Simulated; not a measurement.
# Ni2Te2, r2SCAN: a self-consistent calculation at fixed positions

Program: an electronic-structure code (development build), plane waves with its own PAW datasets. The cell matches entry 1538627 of the Crystallography Open Database, at 1.045 times its volume per atom.

## Input

Lengths are in Å, energies in eV and positions fractional. Keys for the starting density, mixing and convergence are left out.

```yaml
crystal:
  lattice:
    - [2.019229, 3.497406, 0.0]
    - [-2.019229, 3.497406, 0.0]
    - [0.0, 0.0, 5.459021]
  atoms:
    - { symbol: Ni, position: [0.0, 0.0, 0.0] }
    - { symbol: Ni, position: [0.0, 0.0, 0.5] }
    - { symbol: Te, position: [0.3333, 0.3334, 0.25] }
    - { symbol: Te, position: [0.6666, 0.6667, 0.75] }
kpoints:
  mp_grid: { grid: [5, 5, 4], shift: [0.0, 0.0, 0.5] }
magnetization:
  spin_polarized: false
scf:
  occupations: { method: fermi_dirac }
  lower_state_search: "off"
hamiltonian:
  pseudopotentials: { kind: paw }
  xc: r2scan
basis:
  ecutwfc: 500
```

## Result

- Free energy: -25680.7946 eV per cell, -6420.1987 eV per atom (its zero depends on the PAW datasets)
- Energy extrapolated to zero smearing: -25680.7498 eV per cell
- Valence electrons: 68
- k-points at the start of the run: 18
- Spin: not polarised

Electrons near each atom are the smooth valence density's integral over a sphere (radii in Å: Ni 1.38, Te 1.40). The spheres may overlap, only waves up to 11 Å⁻¹ are summed, and the values aren't ionic charges.

| Atom | Electrons |
|---|---|
| Ni 1 | 17.57 |
| Ni 2 | 17.57 |
| Te 3 | 14.14 |
| Te 4 | 14.14 |

Long-wave Fourier components of the smooth valence density, as its integral over the cell times exp(-iG·r), in electrons:

| h k l | d, Å | Re | Im |
|---|---|---|---|
| 0 1 0 | 3.497 | 18.6 | 0.00 |
| 1 0 0 | 3.497 | 18.6 | 0.00 |
| 1 1 0 | 3.497 | 18.6 | 0.00 |
| 0 1 1 | 2.945 | -15.9 | 0.01 |
| 0 1 -1 | 2.945 | 15.9 | -0.01 |
| 1 0 1 | 2.945 | -15.9 | -0.01 |
| 1 0 -1 | 2.945 | 15.9 | 0.01 |
| 1 1 1 | 2.945 | 15.9 | 0.00 |
| 1 1 -1 | 2.945 | -15.9 | 0.00 |
| 0 0 2 | 2.729 | 8.88 | 0.00 |
| 0 1 2 | 2.152 | 28.8 | 0.00 |
| 0 1 -2 | 2.152 | 28.8 | 0.00 |
| 1 0 2 | 2.152 | 28.8 | 0.00 |
| 1 0 -2 | 2.152 | 28.8 | 0.00 |

This state isn't known to be the ground state.
